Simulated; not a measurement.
# Li3CaPb2, a composed functional: a self-consistent calculation at fixed positions

Program: an electronic-structure code (development build), plane waves with its own PAW datasets. The cell is a known structure type with other elements put in, at an estimated volume, with no exact symmetry. It was generated, and needn't be a real material.

## Input

Lengths are in Å, energies in eV and positions fractional. Keys for the starting density, mixing and convergence are left out.

```yaml
crystal:
  lattice:
    - [2.35686566, 4.08496757, -0.00180799]
    - [-2.36229769, 4.08810303, -0.00277205]
    - [0.00154047, -0.0042257, 7.53824288]
  atoms:
    - { symbol: Li, position: [0.352585, 0.341462, 0.647634] }
    - { symbol: Li, position: [0.676963, 0.669439, 0.35888] }
    - { symbol: Li, position: [0.008265, 0.996862, 0.520495] }
    - { symbol: Ca, position: [0.057196, 0.944919, 0.053413] }
    - { symbol: Pb, position: [0.272468, 0.353081, 0.287883] }
    - { symbol: Pb, position: [0.728203, 0.610036, 0.750151] }
kpoints:
  mp_grid: { grid: [5, 5, 3], shift: [0.5, 0.0, 0.0] }
magnetization:
  spin_polarized: false
scf:
  occupations: { method: fermi_dirac }
  lower_state_search: "off"
hamiltonian:
  pseudopotentials: { kind: paw }
  xc: { exchange: rpw86, correlation: pbe }
basis:
  ecutwfc: 420
```

## Result

- Free energy: -26436.5267 eV per cell, -4406.0878 eV per atom (its zero depends on the PAW datasets)
- Energy extrapolated to zero smearing: -26436.4721 eV per cell
- Valence electrons: 47
- k-points at the start of the run: 38
- Spin: not polarised

Electrons near each atom are the smooth valence density's integral over a sphere (radii in Å: Li 1.40, Ca 1.40, Pb 1.40). The spheres may overlap, only waves up to 11 Å⁻¹ are summed, and the values aren't ionic charges.

| Atom | Electrons |
|---|---|
| Li 1 | 2.77 |
| Li 2 | 2.81 |
| Li 3 | 2.57 |
| Ca 4 | 8.40 |
| Pb 5 | 12.18 |
| Pb 6 | 12.07 |

Long-wave Fourier components of the smooth valence density, as its integral over the cell times exp(-iG·r), in electrons:

| h k l | d, Å | Re | Im |
|---|---|---|---|
| 0 0 1 | 7.538 | -0.61 | -2.17 |
| 0 1 0 | 4.089 | -7.00 | 0.90 |
| 1 1 0 | 4.087 | -4.94 | -1.25 |
| 1 0 0 | 4.085 | 3.68 | -2.36 |
| 0 0 2 | 3.769 | -11.3 | -0.32 |
| 0 1 -1 | 3.596 | 15.2 | 7.01 |
| 1 1 -1 | 3.594 | -4.16 | -1.51 |
| 0 1 1 | 3.593 | -2.86 | 0.12 |
| 1 0 -1 | 3.591 | 20.5 | 1.87 |
| 1 1 1 | 3.591 | 17.4 | -1.65 |
| 1 0 1 | 3.591 | -10.1 | -2.11 |
| 0 1 -2 | 2.773 | 14.2 | 7.26 |
| 1 1 -2 | 2.772 | 13.2 | 7.51 |
| 1 0 -2 | 2.770 | 8.72 | 1.52 |

This state isn't known to be the ground state.
